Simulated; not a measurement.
# SiCo2Mn, a composed functional: a self-consistent calculation at fixed positions

Program: an electronic-structure code (development build), plane waves with its own PAW datasets. The cell is strained, with displaced atoms. It was generated, and needn't be a real material.

## Input

Lengths are in Å, energies in eV and positions fractional. Keys for the starting density, mixing and convergence are left out.

```yaml
crystal:
  lattice:
    - [-0.011461, 2.734581, 2.797219]
    - [2.719222, -0.046843, 2.832602]
    - [2.703168, 2.753909, -0.030789]
  atoms:
    - { symbol: Si, position: [0.552992, 0.409804, 0.560499], spin: 0.0 }
    - { symbol: Co, position: [0.27265, 0.24155, 0.261487], spin: 3.0 }
    - { symbol: Co, position: [0.793401, 0.729653, 0.671713], spin: 3.0 }
    - { symbol: Mn, position: [0.114848, 0.91967, 0.969311], spin: 4.5 }
kpoints:
  mp_grid: { grid: [3, 3, 3], shift: [0, 0, 0] }
magnetization:
  spin_polarized: true
scf:
  occupations: { method: methfessel_paxton, width: 0.088 }
hamiltonian:
  pseudopotentials: { kind: paw }
  xc:
    exchange: hjs_pbesol
    correlation: pbesol
    exx: { coeff: 0.158, omega: 0.184 }
basis:
  ecutwfc: 420
```

## Result

The hybrid ran on the mesh above. Its free energy and density were then corrected to a 6×6×6 mesh, by adding the change that a PBEsol run showed between the two meshes.

- Free energy: -14693.9845 eV per cell, -3673.4961 eV per atom (its zero depends on the PAW datasets)
- Valence electrons: 53
- k-points at the start of the run: 14
- Spin: collinear
- Total spin moment of the cell: about 5.2 μB

Electrons near each atom are the smooth valence density's integral over a sphere (radii in Å: Si 1.40, Co 1.39, Mn 1.40). The spheres may overlap, only waves up to 11 Å⁻¹ are summed, and the values aren't ionic charges. The spin moments are the program's own, from other spheres that don't overlap.

| Atom | Electrons | Spin moment, μB |
|---|---|---|
| Si 1 | 4.17 | -0.07 |
| Co 2 | 17.48 | 1.15 |
| Co 3 | 17.57 | 1.07 |
| Mn 4 | 15.26 | 3.00 |

Long-wave Fourier components of the smooth valence density, as the integral over the cell of the density times exp(-iG·r), in electrons:

| h k l | d, Å | Re | Im |
|---|---|---|---|
| 0 1 0 | 3.236 | 7.44 | 4.48 |
| 0 0 1 | 3.211 | 2.28 | 1.07 |
| 1 0 0 | 3.183 | 8.55 | -7.07 |
| 1 1 1 | 3.165 | 16.1 | 0.55 |
| 1 1 0 | 2.830 | -13.7 | 0.93 |
| 1 0 1 | 2.767 | -14.5 | -5.71 |
| 0 1 1 | 2.717 | -13.5 | -0.29 |
| 0 1 -1 | 2.002 | 25.5 | 0.11 |
| 1 2 1 | 1.961 | 24.1 | 6.64 |
| 1 0 -1 | 1.958 | 20.5 | -12.9 |
| 2 1 1 | 1.955 | 23.6 | -7.04 |
| 1 -1 0 | 1.948 | 20.2 | -12.3 |
| 1 1 2 | 1.929 | 22.2 | 5.94 |
| 1 2 0 | 1.710 | 6.29 | 1.87 |

This state isn't known to be the ground state. The atoms' spin moments are those before the correction to the finer mesh.
